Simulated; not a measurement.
# CrSe2Li, a composed functional: a self-consistent calculation at fixed positions

Program: an electronic-structure code (development build), plane waves with its own PAW datasets. The cell is a known structure type with other elements put in, at an estimated volume. It was generated, and needn't be a real material.

## Input

Lengths are in Å, energies in eV and positions fractional. Keys for the starting density, mixing and convergence are left out.

```yaml
crystal:
  lattice:
    - [1.82972, 3.169165, 0.0]
    - [-1.82972, 3.169165, 0.0]
    - [0.0, 0.0, 6.374373]
  atoms:
    - { symbol: Cr, position: [0.0, 0.0, 0.0], spin: 3.0 }
    - { symbol: Se, position: [0.3333, 0.3334, 0.2247] }
    - { symbol: Se, position: [0.6667, 0.6666, 0.7753] }
    - { symbol: Li, position: [0.0, 0.0, 0.5] }
kpoints:
  mp_grid: { grid: [6, 6, 3], shift: [0, 0, 0] }
magnetization:
  spin_polarized: true
scf:
  occupations: { method: fermi_dirac }
hamiltonian:
  pseudopotentials: { kind: paw }
  xc:
    exchange: pbe
    correlation: pbe
    exx: { coeff: 0.255, omega: 0.293 }
basis:
  ecutwfc: 420
```

## Result

- Free energy: -14526.8871 eV per cell, -3631.7218 eV per atom (its zero depends on the PAW datasets)
- Energy extrapolated to zero smearing: -14526.8870 eV per cell
- Valence electrons: 49
- k-points at the start of the run: 34
- Spin: collinear
- Total spin moment of the cell: about 3.0 μB

Electrons near each atom are the smooth valence density's integral over a sphere (radii in Å: Cr 1.40, Se 1.40, Li 1.40). The spheres may overlap, only waves up to 11 Å⁻¹ are summed, and the values aren't ionic charges. The spin moments are the program's own, from other spheres that don't overlap.

| Atom | Electrons | Spin moment, μB |
|---|---|---|
| Cr 1 | 13.20 | 3.02 |
| Se 2 | 15.14 | -0.11 |
| Se 3 | 15.14 | -0.11 |
| Li 4 | 2.60 | -0.01 |

Long-wave Fourier components of the smooth valence density, as its integral over the cell times exp(-iG·r), in electrons:

| h k l | d, Å | Re | Im |
|---|---|---|---|
| 0 0 1 | 6.374 | 14.6 | 0.00 |
| 0 0 2 | 3.187 | -10.0 | 0.00 |
| 0 1 0 | 3.169 | 0.20 | 0.00 |
| 1 0 0 | 3.169 | 0.21 | 0.00 |
| 1 1 0 | 3.169 | 0.21 | 0.00 |
| 0 1 1 | 2.838 | -12.4 | 0.00 |
| 0 1 -1 | 2.838 | 23.5 | 0.00 |
| 1 0 1 | 2.838 | -12.4 | 0.00 |
| 1 0 -1 | 2.838 | 23.5 | 0.00 |
| 1 1 1 | 2.838 | 23.5 | 0.00 |
| 1 1 -1 | 2.838 | -12.4 | 0.00 |
| 0 1 2 | 2.247 | 12.5 | 0.00 |
| 0 1 -2 | 2.247 | 21.9 | 0.00 |
| 1 0 2 | 2.247 | 12.5 | 0.00 |

This state isn't known to be the ground state.
